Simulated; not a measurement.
# F12Co2Sn2, PBE: a self-consistent calculation at fixed positions

Program: an electronic-structure code (development build), plane waves with its own PAW datasets. The cell is a slab in vacuum. It was generated, and needn't be a real material.

## Input

Lengths are in Å, energies in eV and positions fractional. Keys for the starting density, mixing and convergence are left out.

```yaml
crystal:
  lattice:
    - [5.312481, 0.0, 0.0]
    - [0.106331, 5.748709, 0.0]
    - [0.0, 0.0, 24.02805559]
  atoms:
    - { symbol: F, position: [0.025478, 0.837321, 0.47950235] }
    - { symbol: F, position: [0.589346, 0.403885, 0.64624687] }
    - { symbol: F, position: [0.039464, 0.195147, 0.35375314] }
    - { symbol: F, position: [0.596764, 0.740625, 0.51504061] }
    - { symbol: F, position: [0.456522, 0.011796, 0.41229428] }
    - { symbol: F, position: [0.995764, 0.580072, 0.58005178] }
    - { symbol: F, position: [0.650564, 0.545916, 0.39941622] }
    - { symbol: F, position: [0.21021, 0.080558, 0.56526756] }
    - { symbol: F, position: [0.110373, 0.64456, 0.36427343] }
    - { symbol: F, position: [0.679856, 0.200643, 0.53618509] }
    - { symbol: F, position: [0.261324, 0.368885, 0.47065193] }
    - { symbol: F, position: [0.784492, 0.904682, 0.63670688] }
    - { symbol: Co, position: [0.891477, 0.196348, 0.43533319] }
    - { symbol: Co, position: [0.392836, 0.728964, 0.60163029] }
    - { symbol: Sn, position: [0.351564, 0.701033, 0.44250201] }
    - { symbol: Sn, position: [0.885586, 0.259424, 0.60012966] }
kpoints:
  mp_grid: { grid: [4, 3, 1], shift: [0.0, 0.5, 0.0] }
magnetization:
  spin_polarized: false
scf:
  occupations: { method: fermi_dirac }
  lower_state_search: "off"
hamiltonian:
  pseudopotentials: { kind: paw }
  xc: pbe
efield:
  axis: 3
  dipole_correction: true
basis:
  ecutwfc: 420
```

## Result

- Free energy: -31990.0144 eV per cell, -1999.3759 eV per atom (its zero depends on the PAW datasets)
- Energy extrapolated to zero smearing: -31989.5371 eV per cell
- Valence electrons: 146
- k-points at the start of the run: 7
- Spin: not polarised

Electrons near each atom are the smooth valence density's integral over a sphere (radii in Å: F 0.96, Co 1.39, Sn 1.40). The spheres may overlap, only waves up to 11 Å⁻¹ are summed, and the values aren't ionic charges.

| Atom | Electrons |
|---|---|
| F 1 | 6.63 |
| F 2 | 6.63 |
| F 3 | 6.43 |
| F 4 | 6.61 |
| F 5 | 6.64 |
| F 6 | 6.65 |
| F 7 | 6.60 |
| F 8 | 6.60 |
| F 9 | 6.49 |
| F 10 | 6.69 |
| F 11 | 6.63 |
| F 12 | 6.58 |
| Co 13 | 15.50 |
| Co 14 | 15.58 |
| Sn 15 | 12.18 |
| Sn 16 | 12.32 |

Long-wave Fourier components of the smooth valence density, as the integral over the cell of the density times exp(-iG·r), in electrons:

| h k l | d, Å | Re | Im |
|---|---|---|---|
| 0 0 1 | 24.028 | -122 | 4.96 |
| 0 0 2 | 12.014 | 64.2 | -5.83 |
| 0 0 3 | 8.009 | -1.84 | 0.98 |
| 0 0 4 | 6.007 | -37.3 | 7.98 |
| 0 1 0 | 5.749 | -2.04 | 1.82 |
| 0 1 1 | 5.591 | -3.31 | -2.60 |
| 0 1 -1 | 5.591 | 4.23 | -1.47 |
| 1 0 0 | 5.312 | 4.54 | 2.14 |
| 1 0 1 | 5.186 | -11.6 | -9.51 |
| 1 0 -1 | 5.186 | 5.55 | 8.53 |
| 0 1 2 | 5.186 | 8.82 | 2.80 |
| 0 1 -2 | 5.186 | -2.53 | 1.35 |
| 1 0 2 | 4.858 | 9.90 | 7.07 |
| 1 0 -2 | 4.858 | -10.3 | -13.2 |

This state isn't known to be the ground state. Spin polarisation was switched off, and a magnetic state may lie much lower.
